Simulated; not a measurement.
# Mn2P2, r2SCAN +U: a self-consistent calculation at fixed positions

Program: an electronic-structure code (development build), plane waves with its own PAW datasets. The cell is a known structure type with other elements put in, at an estimated volume. It was generated, and needn't be a real material.

## Input

Lengths are in Å, energies in eV and positions fractional. Keys for the starting density, mixing and convergence are left out.

```yaml
crystal:
  lattice:
    - [4.97125131, 2.48562566, 2.48562566]
    - [2.48562566, 4.97125131, 2.48562566]
    - [2.48562566, 2.48562566, 4.97125131]
  atoms:
    - { symbol: Mn, position: [0.0, 0.0, 0.0], spin: 4.0 }
    - { symbol: Mn, position: [0.5, 0.5, 0.5], spin: 4.0 }
    - { symbol: P, position: [0.25, 0.25, 0.25] }
    - { symbol: P, position: [0.75, 0.75, 0.75] }
kpoints:
  mp_grid: { grid: [6, 6, 6], shift: [0.0, 0.0, 0.0] }
magnetization:
  spin_polarized: true
scf:
  occupations: { method: fermi_dirac, width: 0.0305 }
hamiltonian:
  pseudopotentials: { kind: paw }
  xc: r2scan
  hubbard:
    projectors: all-electron-ortho-atomic
    sites: [{ species: Mn, l: d, u_eff: 5.23 }]
basis:
  ecutwfc: 500
```

## Result

- Free energy: -9324.6645 eV per cell, -2331.1661 eV per atom (its zero depends on the PAW datasets)
- Energy extrapolated to zero smearing: -9324.6635 eV per cell
- Valence electrons: 40
- k-points at the start of the run: 32
- Spin: collinear
- Total spin moment of the cell: about 8.1 μB

Electrons near each atom are the smooth valence density's integral over a sphere (radii in Å: Mn 1.40, P 1.39). The spheres may overlap, only waves up to 11 Å⁻¹ are summed, and the values aren't ionic charges. The spin moments are the program's own, from other spheres that don't overlap.

| Atom | Electrons | Spin moment, μB |
|---|---|---|
| Mn 1 | 14.31 | 4.21 |
| Mn 2 | 14.31 | 4.21 |
| P 3 | 4.80 | -0.34 |
| P 4 | 4.80 | -0.34 |

Long-wave Fourier components of the smooth valence density, as the integral over the cell of the density times exp(-iG·r), in electrons:

| h k l | d, Å | Re | Im |
|---|---|---|---|
| 2 2 2 | 2.870 | 16.8 | 0.00 |
| 1 0 1 | 2.870 | 16.8 | 0.00 |
| 1 1 0 | 2.870 | 16.8 | 0.00 |
| 0 1 1 | 2.870 | 16.8 | 0.00 |
| 2 1 1 | 2.486 | 20.3 | 0.00 |
| 1 1 2 | 2.486 | 20.3 | 0.00 |
| 1 2 1 | 2.486 | 20.3 | 0.00 |
| 3 2 3 | 1.758 | 13.1 | 0.00 |
| 2 3 3 | 1.758 | 13.1 | 0.00 |
| 3 3 2 | 1.758 | 13.1 | 0.00 |
| 1 0 -1 | 1.758 | 13.1 | 0.00 |
| 0 1 -1 | 1.758 | 13.1 | 0.00 |
| 1 -1 0 | 1.758 | 13.1 | 0.00 |
| 4 3 3 | 1.499 | 11.0 | 0.00 |

This state isn't known to be the ground state.
